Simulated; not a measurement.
# LiFeGa2, HSE06: a self-consistent calculation at fixed positions

Program: an electronic-structure code (development build), plane waves with its own PAW datasets. The cell is a known structure type with other elements put in, at an estimated volume. It was generated, and needn't be a real material.

## Input

Lengths are in Å, energies in eV and positions fractional. Keys for the starting density, mixing and convergence are left out.

```yaml
crystal:
  lattice:
    - [1.588874, 2.752009, 0.0]
    - [-1.588874, 2.752009, 0.0]
    - [0.0, -1.834669, 5.377387]
  atoms:
    - { symbol: Li, position: [0.0, 0.0, 0.0] }
    - { symbol: Fe, position: [0.5, 0.5, 0.5] }
    - { symbol: Ga, position: [0.2375, 0.2375, 0.7125] }
    - { symbol: Ga, position: [0.7625, 0.7625, 0.2875] }
kpoints:
  mp_grid: { grid: [4, 4, 2], shift: [0, 0, 0] }
magnetization:
  spin_polarized: false
scf:
  occupations: { method: fermi_dirac, width: 0.1224 }
hamiltonian:
  pseudopotentials: { kind: paw }
  xc: hse06
basis:
  ecutwfc: 420
```

## Result

The hybrid ran on the mesh above. Its free energy and density were then corrected to a 7×7×4 mesh, by adding the change that a PBE run showed between the two meshes.

- Free energy: -12246.5222 eV per cell, -3061.6306 eV per atom (its zero depends on the PAW datasets)
- Valence electrons: 45
- k-points at the start of the run: 14
- Spin: not polarised

Electrons near each atom are the smooth valence density's integral over a sphere (radii in Å: Li 1.40, Fe 1.40, Ga 1.40). The spheres may overlap, only waves up to 11 Å⁻¹ are summed, and the values aren't ionic charges.

| Atom | Electrons |
|---|---|
| Li 1 | 3.24 |
| Fe 2 | 17.01 |
| Ga 3 | 12.78 |
| Ga 4 | 12.78 |

Long-wave Fourier components of the smooth valence density, as its integral over the cell times exp(-iG·r), in electrons:

| h k l | d, Å | Re | Im |
|---|---|---|---|
| 0 0 1 | 5.377 | -17.2 | 0.00 |
| 1 1 -1 | 2.713 | -7.80 | 0.00 |
| 0 1 0 | 2.713 | -7.82 | 0.00 |
| 1 0 0 | 2.713 | -7.82 | 0.00 |
| 0 0 2 | 2.689 | -2.67 | 0.00 |
| 0 1 -1 | 2.605 | -4.18 | 0.00 |
| 1 0 -1 | 2.605 | -4.18 | 0.00 |
| 1 1 0 | 2.605 | -4.18 | 0.00 |
| 1 1 -2 | 2.273 | 25.5 | 0.00 |
| 0 1 1 | 2.273 | 25.5 | 0.00 |
| 1 0 1 | 2.273 | 25.5 | 0.00 |
| 0 1 -2 | 2.094 | -1.75 | 0.00 |
| 1 1 1 | 2.094 | -1.75 | 0.00 |
| 1 0 -2 | 2.094 | -1.75 | 0.00 |

This state isn't known to be the ground state.
